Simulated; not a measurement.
# Te4In2Ag2, LDA: a self-consistent calculation at fixed positions

Program: an electronic-structure code (development build), plane waves with its own PAW datasets. The cell is strained, with displaced atoms. It was generated, and needn't be a real material.

## Input

Lengths are in Å, energies in eV and positions fractional. Keys for the starting density, mixing and convergence are left out.

```yaml
crystal:
  lattice:
    - [-0.011641, 6.259209, -0.007684]
    - [6.227083, -0.011641, 0.037478]
    - [3.07098, 3.131317, -5.999829]
  atoms:
    - { symbol: Te, position: [0.392539, 0.348684, 0.77403] }
    - { symbol: Te, position: [0.615733, 0.098977, 0.26248] }
    - { symbol: Te, position: [0.849837, 0.900869, 0.730286] }
    - { symbol: Te, position: [0.104124, 0.602538, 0.269945] }
    - { symbol: In, position: [0.525834, 0.573567, 0.956881] }
    - { symbol: In, position: [0.264495, 0.748265, 0.475864] }
    - { symbol: Ag, position: [0.034701, 0.032038, 0.976711] }
    - { symbol: Ag, position: [0.801418, 0.270264, 0.459285] }
kpoints:
  mp_grid: { grid: [3, 3, 3], shift: [0.0, 0.0, 0.0] }
magnetization:
  spin_polarized: false
scf:
  occupations: { method: gaussian, width: 0.0698 }
  lower_state_search: "off"
hamiltonian:
  pseudopotentials: { kind: paw }
  xc: lda
basis:
  ecutwfc: 420
```

## Result

- Free energy: -53137.9183 eV per cell, -6642.2398 eV per atom (its zero depends on the PAW datasets)
- Energy extrapolated to zero smearing: -53137.9183 eV per cell
- Valence electrons: 128
- k-points at the start of the run: 14
- Spin: not polarised

Electrons near each atom are the smooth valence density's integral over a sphere (radii in Å: Te 1.40, In 1.40, Ag 1.40). The spheres may overlap, only waves up to 11 Å⁻¹ are summed, and the values aren't ionic charges.

| Atom | Electrons |
|---|---|
| Te 1 | 14.30 |
| Te 2 | 14.26 |
| Te 3 | 14.45 |
| Te 4 | 14.46 |
| In 5 | 11.78 |
| In 6 | 11.64 |
| Ag 7 | 18.21 |
| Ag 8 | 18.50 |

Long-wave Fourier components of the smooth valence density, as its integral over the cell times exp(-iG·r), in electrons:

| h k l | d, Å | Re | Im |
|---|---|---|---|
| 0 0 1 | 6.014 | -2.30 | -0.67 |
| 1 0 1 | 5.558 | -0.55 | -13.6 |
| 0 1 0 | 5.557 | 7.80 | -7.24 |
| 1 0 0 | 5.547 | 8.02 | 6.46 |
| 0 1 1 | 5.503 | 6.90 | 6.87 |
| 1 -1 0 | 4.423 | -1.05 | 8.57 |
| 1 1 1 | 4.406 | -0.93 | -1.99 |
| 1 -1 1 | 3.581 | 47.2 | 48.6 |
| 1 1 0 | 3.566 | 35.2 | 24.8 |
| 1 -1 -1 | 3.546 | 45.0 | -52.8 |
| 1 1 2 | 3.543 | 45.7 | -41.9 |
| 0 1 -1 | 3.390 | 6.65 | 0.85 |
| 1 0 2 | 3.380 | 11.1 | -2.41 |
| 1 0 -1 | 3.373 | -1.21 | -4.18 |

This state isn't known to be the ground state.
